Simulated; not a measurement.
# Co4P4, HSE06: a self-consistent calculation at fixed positions

Program: an electronic-structure code (development build), plane waves with its own PAW datasets. The cell matches entry 9008928 of the Crystallography Open Database, at 1.049 times its volume per atom.

## Input

Lengths are in Å, energies in eV and positions fractional. Keys for the starting density, mixing and convergence are left out.

```yaml
crystal:
  lattice:
    - [5.689011, 0.0, 0.0]
    - [0.0, 5.157603, 0.0]
    - [0.0, 0.0, 3.333746]
  atoms:
    - { symbol: Co, position: [0.2, 0.005, 0.25] }
    - { symbol: Co, position: [0.8, 0.995, 0.75] }
    - { symbol: Co, position: [0.7, 0.495, 0.75] }
    - { symbol: Co, position: [0.3, 0.505, 0.25] }
    - { symbol: P, position: [0.57, 0.19, 0.25] }
    - { symbol: P, position: [0.43, 0.81, 0.75] }
    - { symbol: P, position: [0.07, 0.31, 0.75] }
    - { symbol: P, position: [0.93, 0.69, 0.25] }
kpoints:
  mp_grid: { grid: [2, 3, 4], shift: [0, 0, 0] }
magnetization:
  spin_polarized: false
scf:
  occupations: { method: fermi_dirac }
hamiltonian:
  pseudopotentials: { kind: paw }
  xc: hse06
basis:
  ecutwfc: 420
```

## Result

The hybrid ran on the mesh above. Its free energy and density were then corrected to a 3×4×5 mesh, by adding the change that a PBE run showed between the two meshes.

- Free energy: -23523.2432 eV per cell, -2940.4054 eV per atom (its zero depends on the PAW datasets)
- Valence electrons: 88
- k-points at the start of the run: 12
- Spin: not polarised

Electrons near each atom are the smooth valence density's integral over a sphere (radii in Å: Co 1.39, P 1.39). The spheres may overlap, only waves up to 11 Å⁻¹ are summed, and the values aren't ionic charges.

| Atom | Electrons |
|---|---|
| Co 1 | 17.30 |
| Co 2 | 17.30 |
| Co 3 | 17.30 |
| Co 4 | 17.30 |
| P 5 | 4.83 |
| P 6 | 4.83 |
| P 7 | 4.83 |
| P 8 | 4.83 |

Long-wave Fourier components of the smooth valence density, as its integral over the cell times exp(-iG·r), in electrons:

| h k l | d, Å | Re | Im |
|---|---|---|---|
| 1 1 0 | 3.821 | 13.9 | 0.00 |
| 1 -1 0 | 3.821 | 13.9 | 0.00 |
| 1 0 1 | 2.876 | -44.4 | 0.00 |
| 1 0 -1 | 2.876 | 44.4 | 0.00 |
| 2 0 0 | 2.845 | -36.1 | 0.00 |
| 0 2 0 | 2.579 | 43.0 | 0.00 |
| 1 1 1 | 2.512 | 3.11 | 0.00 |
| 1 1 -1 | 2.512 | -3.11 | 0.00 |
| 1 -1 1 | 2.512 | -3.11 | 0.00 |
| 1 -1 -1 | 2.512 | 3.11 | 0.00 |
| 2 1 0 | 2.491 | -3.66 | 0.00 |
| 2 -1 0 | 2.491 | 3.66 | 0.00 |
| 1 2 0 | 2.349 | -1.57 | 0.00 |
| 1 -2 0 | 2.349 | 1.57 | 0.00 |

This state isn't known to be the ground state.
